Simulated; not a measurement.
# Ag2Hg2As2S6, r2SCAN: a self-consistent calculation at fixed positions

Program: an electronic-structure code (development build), plane waves with its own PAW datasets. The cell is a slab in vacuum. It was generated, and needn't be a real material.

## Input

Lengths are in Å, energies in eV and positions fractional. Keys for the starting density, mixing and convergence are left out.

```yaml
crystal:
  lattice:
    - [6.653407, 0.0, 0.0]
    - [-1.22091, -11.118514, 0.0]
    - [0.0, 0.0, 10.851973]
  atoms:
    - { symbol: Ag, position: [0.277459, 0.525885, 0.20183] }
    - { symbol: Ag, position: [0.985679, 0.235642, 0.012131] }
    - { symbol: Hg, position: [0.458607, 0.075168, 0.079321] }
    - { symbol: Hg, position: [0.766993, 0.632666, 0.063556] }
    - { symbol: As, position: [0.720451, 0.369508, 0.274576] }
    - { symbol: As, position: [0.923848, 0.943039, 0.224185] }
    - { symbol: S, position: [0.834579, 0.192292, 0.318115] }
    - { symbol: S, position: [0.591726, 0.903666, 0.154861] }
    - { symbol: S, position: [0.005181, 0.767481, 0.215607] }
    - { symbol: S, position: [0.412313, 0.27756, 0.203074] }
    - { symbol: S, position: [0.882092, 0.417873, 0.100504] }
    - { symbol: S, position: [0.059674, 0.028785, 0.035526] }
kpoints:
  mp_grid: { grid: [3, 2, 1], shift: [0.0, 0.0, 0.0] }
magnetization:
  spin_polarized: false
scf:
  occupations: { method: fermi_dirac }
  lower_state_search: "off"
hamiltonian:
  pseudopotentials: { kind: paw }
  xc: r2scan
basis:
  ecutwfc: 500
```

## Result

- Free energy: -58023.8024 eV per cell, -4835.3169 eV per atom (its zero depends on the PAW datasets)
- Energy extrapolated to zero smearing: -58023.7240 eV per cell
- Valence electrons: 144
- k-points at the start of the run: 4
- Spin: not polarised

Electrons near each atom are the smooth valence density's integral over a sphere (radii in Å: Ag 1.40, Hg 1.40, As 1.40, S 1.32). The spheres may overlap, only waves up to 11 Å⁻¹ are summed, and the values aren't ionic charges.

| Atom | Electrons |
|---|---|
| Ag 1 | 17.71 |
| Ag 2 | 17.98 |
| Hg 3 | 18.53 |
| Hg 4 | 18.45 |
| As 5 | 14.16 |
| As 6 | 14.14 |
| S 7 | 5.17 |
| S 8 | 5.27 |
| S 9 | 5.37 |
| S 10 | 5.17 |
| S 11 | 5.37 |
| S 12 | 5.26 |

Long-wave Fourier components of the smooth valence density, as its integral over the cell times exp(-iG·r), in electrons:

| h k l | d, Å | Re | Im |
|---|---|---|---|
| 0 1 0 | 11.118 | -1.40 | -21.2 |
| 0 0 1 | 10.852 | 71.9 | -89.3 |
| 0 1 1 | 7.766 | -0.47 | -2.18 |
| 0 1 -1 | 7.766 | 12.2 | -15.3 |
| 1 0 0 | 6.614 | 15.9 | 23.2 |
| 1 -1 0 | 5.978 | 2.88 | -2.30 |
| 1 0 1 | 5.647 | 21.3 | 4.28 |
| 1 0 -1 | 5.647 | -3.65 | 10.4 |
| 0 2 0 | 5.559 | 12.3 | -11.3 |
| 1 1 0 | 5.430 | -0.99 | -3.37 |
| 0 0 2 | 5.426 | -7.80 | -50.4 |
| 1 -1 1 | 5.236 | 0.78 | -2.28 |
| 1 -1 -1 | 5.236 | 8.57 | -0.11 |
| 0 2 1 | 4.948 | 11.2 | -43.7 |

This state isn't known to be the ground state.
